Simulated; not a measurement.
# ScC2Si2, PBE: a self-consistent calculation at fixed positions

Program: an electronic-structure code (development build), plane waves with its own PAW datasets. The cell is a known structure type with other elements put in, then strained and with its atoms displaced. It was generated, and needn't be a real material.

## Input

Lengths are in Å, energies in eV and positions fractional. Keys for the starting density, mixing and convergence are left out.

```yaml
crystal:
  lattice:
    - [-0.030763, 3.614707, 0.011518]
    - [3.567173, -0.030763, 0.005331]
    - [1.761398, 1.777265, -4.594515]
  atoms:
    - { symbol: Sc, position: [0.988007, 0.01602, 0.001647] }
    - { symbol: C, position: [0.745628, 0.25157, 0.491885] }
    - { symbol: C, position: [0.272912, 0.785699, 0.47714] }
    - { symbol: Si, position: [0.405849, 0.387583, 0.251349] }
    - { symbol: Si, position: [0.621314, 0.631799, 0.769619] }
kpoints:
  mp_grid: { grid: [5, 5, 4], shift: [0.0, 0.0, 0.5] }
magnetization:
  spin_polarized: false
scf:
  occupations: { method: methfessel_paxton, width: 0.0102 }
  lower_state_search: "off"
hamiltonian:
  pseudopotentials: { kind: paw }
  xc: pbe
basis:
  ecutwfc: 420
```

## Result

- Free energy: -3904.4036 eV per cell, -780.8807 eV per atom (its zero depends on the PAW datasets)
- Energy extrapolated to zero smearing: -3904.4036 eV per cell
- Valence electrons: 27
- k-points at the start of the run: 50
- Spin: not polarised

Electrons near each atom are the smooth valence density's integral over a sphere (radii in Å: Sc 1.40, C 1.06, Si 1.40). The spheres may overlap, only waves up to 11 Å⁻¹ are summed, and the values aren't ionic charges.

| Atom | Electrons |
|---|---|
| Sc 1 | 9.74 |
| C 2 | 3.64 |
| C 3 | 3.63 |
| Si 4 | 4.15 |
| Si 5 | 3.81 |

Long-wave Fourier components of the smooth valence density, as its integral over the cell times exp(-iG·r), in electrons:

| h k l | d, Å | Re | Im |
|---|---|---|---|
| 0 0 1 | 4.603 | 2.47 | -0.73 |
| 1 0 0 | 3.372 | 4.18 | 0.76 |
| 1 0 1 | 3.357 | 5.17 | 0.78 |
| 0 1 0 | 3.329 | 5.31 | -0.64 |
| 0 1 1 | 3.322 | 4.41 | -0.48 |
| 1 -1 0 | 2.561 | 2.68 | 0.68 |
| 1 1 1 | 2.517 | 2.62 | -0.14 |
| 1 0 -1 | 2.347 | 5.77 | 0.36 |
| 1 0 2 | 2.332 | 5.42 | 0.16 |
| 0 1 -1 | 2.330 | 4.85 | -0.31 |
| 0 1 2 | 2.323 | 5.29 | -0.69 |
| 0 0 2 | 2.301 | 7.65 | 0.64 |
| 1 -1 -1 | 2.240 | 7.81 | 0.79 |
| 1 -1 1 | 2.236 | 7.63 | 1.23 |

This state isn't known to be the ground state.
